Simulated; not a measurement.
# Pb2O6Rb3, r2SCAN: a self-consistent calculation at fixed positions

Program: an electronic-structure code (development build), plane waves with its own PAW datasets. The cell is a crystal's, with a point defect. It was generated, and needn't be a real material.

## Input

Lengths are in Å, energies in eV and positions fractional. Keys for the starting density, mixing and convergence are left out.

```yaml
crystal:
  lattice:
    - [5.420671, 3.753102, -0.124619]
    - [5.355792, -3.659273, -0.098246]
    - [0.123606, 0.021154, -5.993222]
  atoms:
    - { symbol: Pb, position: [0.10081, 0.906878, 0.749194] }
    - { symbol: Pb, position: [0.909642, 0.099247, 0.249167] }
    - { symbol: O, position: [0.11971, 0.116329, 0.001029] }
    - { symbol: O, position: [0.885178, 0.886769, 0.505913] }
    - { symbol: O, position: [0.870281, 0.886254, 0.001431] }
    - { symbol: O, position: [0.123183, 0.120546, 0.486565] }
    - { symbol: O, position: [0.387464, 0.608298, 0.809295] }
    - { symbol: O, position: [0.615391, 0.385896, 0.309124] }
    - { symbol: Rb, position: [0.519011, 0.803, 0.247653] }
    - { symbol: Rb, position: [0.8048, 0.524776, 0.741343] }
    - { symbol: Rb, position: [0.179867, 0.485996, 0.252836] }
kpoints:
  mp_grid: { grid: [3, 3, 3], shift: [0.0, 0.0, 0.5] }
magnetization:
  spin_polarized: false
scf:
  occupations: { method: fermi_dirac, width: 0.0135 }
  lower_state_search: "off"
hamiltonian:
  pseudopotentials: { kind: paw }
  xc: r2scan
total_charge: 1
basis:
  ecutwfc: 500
```

## Result

- Free energy: -37085.5767 eV per cell, -3371.4161 eV per atom (its zero depends on the PAW datasets)
- Energy extrapolated to zero smearing: -37085.5648 eV per cell
- Valence electrons: 90
- k-points at the start of the run: 14
- Spin: not polarised

Electrons near each atom are the smooth valence density's integral over a sphere (radii in Å: Pb 1.40, O 0.95, Rb 1.40). The spheres may overlap, only waves up to 11 Å⁻¹ are summed, and the values aren't ionic charges.

| Atom | Electrons |
|---|---|
| Pb 1 | 12.20 |
| Pb 2 | 12.32 |
| O 3 | 5.64 |
| O 4 | 5.62 |
| O 5 | 5.58 |
| O 6 | 5.62 |
| O 7 | 5.39 |
| O 8 | 5.43 |
| Rb 9 | 7.47 |
| Rb 10 | 7.46 |
| Rb 11 | 7.46 |

Long-wave Fourier components of the smooth valence density, as its integral over the cell times exp(-iG·r), in electrons:

| h k l | d, Å | Re | Im |
|---|---|---|---|
| 1 0 0 | 6.155 | 25.1 | 0.60 |
| 0 1 0 | 6.057 | 15.3 | 6.34 |
| 0 0 1 | 5.989 | -0.38 | -7.40 |
| 1 1 0 | 5.384 | 25.1 | -7.10 |
| 1 0 1 | 4.356 | 6.40 | 2.41 |
| 0 1 1 | 4.297 | -13.2 | 0.61 |
| 1 0 -1 | 4.232 | -7.39 | -6.88 |
| 0 1 -1 | 4.221 | 14.1 | 4.58 |
| 1 1 1 | 4.089 | 3.78 | 2.87 |
| 1 1 -1 | 3.925 | -3.82 | -2.30 |
| 1 -1 0 | 3.706 | 24.2 | 5.07 |
| 2 1 0 | 3.253 | 2.27 | 3.19 |
| 1 2 0 | 3.209 | 2.86 | -4.09 |
| 1 -1 1 | 3.161 | 19.0 | 5.43 |

This state isn't known to be the ground state.
